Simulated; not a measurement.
# Ru6Ni6As2, a composed functional: a self-consistent calculation at fixed positions

Program: an electronic-structure code (development build), plane waves with its own PAW datasets. The cell is a known structure type with other elements put in, at an estimated volume. It was generated, and needn't be a real material.

## Input

Lengths are in Å, energies in eV and positions fractional. Keys for the starting density, mixing and convergence are left out.

```yaml
crystal:
  lattice:
    - [0.0, 3.837794, 0.0]
    - [3.837794, 0.0, 0.0]
    - [1.918897, 1.918897, -11.863378]
  atoms:
    - { symbol: Ru, position: [0.0, 0.0, 0.0] }
    - { symbol: Ni, position: [0.5553, 0.0553, 0.8894] }
    - { symbol: Ni, position: [0.0553, 0.5553, 0.8894] }
    - { symbol: Ni, position: [0.4447, 0.9447, 0.1106] }
    - { symbol: Ni, position: [0.9447, 0.4447, 0.1106] }
    - { symbol: Ru, position: [0.75, 0.25, 0.5] }
    - { symbol: Ru, position: [0.25, 0.75, 0.5] }
    - { symbol: Ru, position: [0.1063, 0.1063, 0.7874] }
    - { symbol: Ru, position: [0.8937, 0.8937, 0.2126] }
    - { symbol: Ni, position: [0.1999, 0.1999, 0.6002] }
    - { symbol: Ni, position: [0.8001, 0.8001, 0.3998] }
    - { symbol: As, position: [0.3465, 0.3465, 0.307] }
    - { symbol: As, position: [0.6535, 0.6535, 0.693] }
    - { symbol: Ru, position: [0.5, 0.5, 0.0] }
kpoints:
  mp_grid: { grid: [5, 5, 2], shift: [0.5, 0.5, 0.0] }
magnetization:
  spin_polarized: false
scf:
  occupations: { method: fermi_dirac, width: 0.0182 }
  lower_state_search: "off"
hamiltonian:
  pseudopotentials: { kind: paw }
  xc: { exchange: r2scan, correlation: pbe }
basis:
  ecutwfc: 500
```

## Result

- Free energy: -80123.9232 eV per cell, -5723.1374 eV per atom (its zero depends on the PAW datasets)
- Energy extrapolated to zero smearing: -80123.9130 eV per cell
- Valence electrons: 234
- k-points at the start of the run: 18
- Spin: not polarised

Electrons near each atom are the smooth valence density's integral over a sphere (radii in Å: Ru 1.40, Ni 1.38, As 1.40). The spheres may overlap, only waves up to 11 Å⁻¹ are summed, and the values aren't ionic charges.

| Atom | Electrons |
|---|---|
| Ru 1 | 16.19 |
| Ni 2 | 18.84 |
| Ni 3 | 18.84 |
| Ni 4 | 18.84 |
| Ni 5 | 18.84 |
| Ru 6 | 15.64 |
| Ru 7 | 15.64 |
| Ru 8 | 15.68 |
| Ru 9 | 15.68 |
| Ni 10 | 18.68 |
| Ni 11 | 18.68 |
| As 12 | 13.88 |
| As 13 | 13.88 |
| Ru 14 | 15.90 |

Long-wave Fourier components of the smooth valence density, as its integral over the cell times exp(-iG·r), in electrons:

| h k l | d, Å | Re | Im |
|---|---|---|---|
| 0 0 1 | 11.863 | 22.7 | 0.00 |
| 0 0 2 | 5.932 | 33.0 | 0.00 |
| 0 0 3 | 3.954 | -15.3 | 0.00 |
| 0 1 0 | 3.789 | 14.4 | 0.00 |
| 0 1 1 | 3.789 | 14.4 | 0.00 |
| 1 0 0 | 3.789 | 14.4 | 0.00 |
| 1 0 1 | 3.789 | 14.4 | 0.00 |
| 0 1 2 | 3.453 | -11.4 | 0.00 |
| 0 1 -1 | 3.453 | -11.4 | 0.00 |
| 1 0 2 | 3.453 | -11.4 | 0.00 |
| 1 0 -1 | 3.453 | -11.4 | 0.00 |
| 0 1 3 | 2.984 | 6.10 | 0.00 |
| 0 1 -2 | 2.984 | 6.10 | 0.00 |
| 1 0 3 | 2.984 | 6.10 | 0.00 |

This state isn't known to be the ground state.
